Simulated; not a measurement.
# MgN2Be2Lu2Ge4, a composed functional: a self-consistent calculation at fixed positions

Program: an electronic-structure code (development build), plane waves with its own PAW datasets. The cell is a stack of two films. It was generated, and needn't be a real material.

## Input

Lengths are in Å, energies in eV and positions fractional. Keys for the starting density, mixing and convergence are left out.

```yaml
crystal:
  lattice:
    - [3.453738, -0.002833, 0.008954]
    - [1.72932, -2.974343, 0.006916]
    - [0.038843, -0.012218, 14.886144]
  atoms:
    - { symbol: Mg, position: [0.444048, 0.65702, 0.130926] }
    - { symbol: "N", position: [0.786737, 0.978144, 0.202826] }
    - { symbol: "N", position: [0.134463, 0.302051, 0.05725] }
    - { symbol: Be, position: [0.797981, 0.98856, 0.030752] }
    - { symbol: Be, position: [0.116874, 0.321524, 0.226645] }
    - { symbol: Lu, position: [0.525287, 0.229953, 0.363342] }
    - { symbol: Lu, position: [0.531841, 0.209064, 0.719487] }
    - { symbol: Ge, position: [0.843165, 0.550329, 0.534516] }
    - { symbol: Ge, position: [0.855864, 0.537308, 0.898871] }
    - { symbol: Ge, position: [0.171816, 0.905847, 0.544965] }
    - { symbol: Ge, position: [0.164945, 0.882475, 0.901924] }
kpoints:
  mp_grid: { grid: [6, 6, 2], shift: [0.5, 0.0, 0.0] }
magnetization:
  spin_polarized: false
scf:
  occupations: { method: fermi_dirac, width: 0.0754 }
  lower_state_search: "off"
hamiltonian:
  pseudopotentials: { kind: paw }
  xc: { exchange: { b88: 0.52, pbe: 0.48 }, correlation: vwn5 }
basis:
  ecutwfc: 420
```

## Result

- Free energy: -49913.0314 eV per cell, -4537.5483 eV per atom (its zero depends on the PAW datasets)
- Energy extrapolated to zero smearing: -49912.9936 eV per cell
- Valence electrons: 130
- k-points at the start of the run: 36
- Spin: not polarised

Electrons near each atom are the smooth valence density's integral over a sphere (radii in Å: Mg 1.40, N 1.02, Be 1.31, Lu 1.40, Ge 1.40). The spheres may overlap, only waves up to 11 Å⁻¹ are summed, and the values aren't ionic charges.

| Atom | Electrons |
|---|---|
| Mg 1 | 9.46 |
| N 2 | 4.85 |
| N 3 | 4.87 |
| Be 4 | 2.18 |
| Be 5 | 2.14 |
| Lu 6 | 23.00 |
| Lu 7 | 22.91 |
| Ge 8 | 14.53 |
| Ge 9 | 14.55 |
| Ge 10 | 14.52 |
| Ge 11 | 14.61 |

Long-wave Fourier components of the smooth valence density, as its integral over the cell times exp(-iG·r), in electrons:

| h k l | d, Å | Re | Im |
|---|---|---|---|
| 0 0 1 | 14.886 | -10.2 | 12.5 |
| 0 0 2 | 7.443 | 4.89 | 10.5 |
| 0 0 3 | 4.962 | -2.54 | 3.76 |
| 0 0 4 | 3.721 | -14.7 | 3.31 |
| 1 1 0 | 2.989 | 4.57 | 12.7 |
| 1 0 0 | 2.984 | -15.3 | 3.41 |
| 0 0 5 | 2.977 | -33.3 | 45.4 |
| 0 1 0 | 2.973 | 1.80 | -13.5 |
| 1 1 1 | 2.933 | 5.17 | -16.3 |
| 1 0 1 | 2.928 | 11.3 | 2.57 |
| 1 1 -1 | 2.927 | -2.15 | -11.2 |
| 1 0 -1 | 2.924 | 11.4 | -13.4 |
| 0 1 1 | 2.916 | -5.74 | 15.6 |
| 0 1 -1 | 2.914 | -3.88 | 12.6 |

This state isn't known to be the ground state.
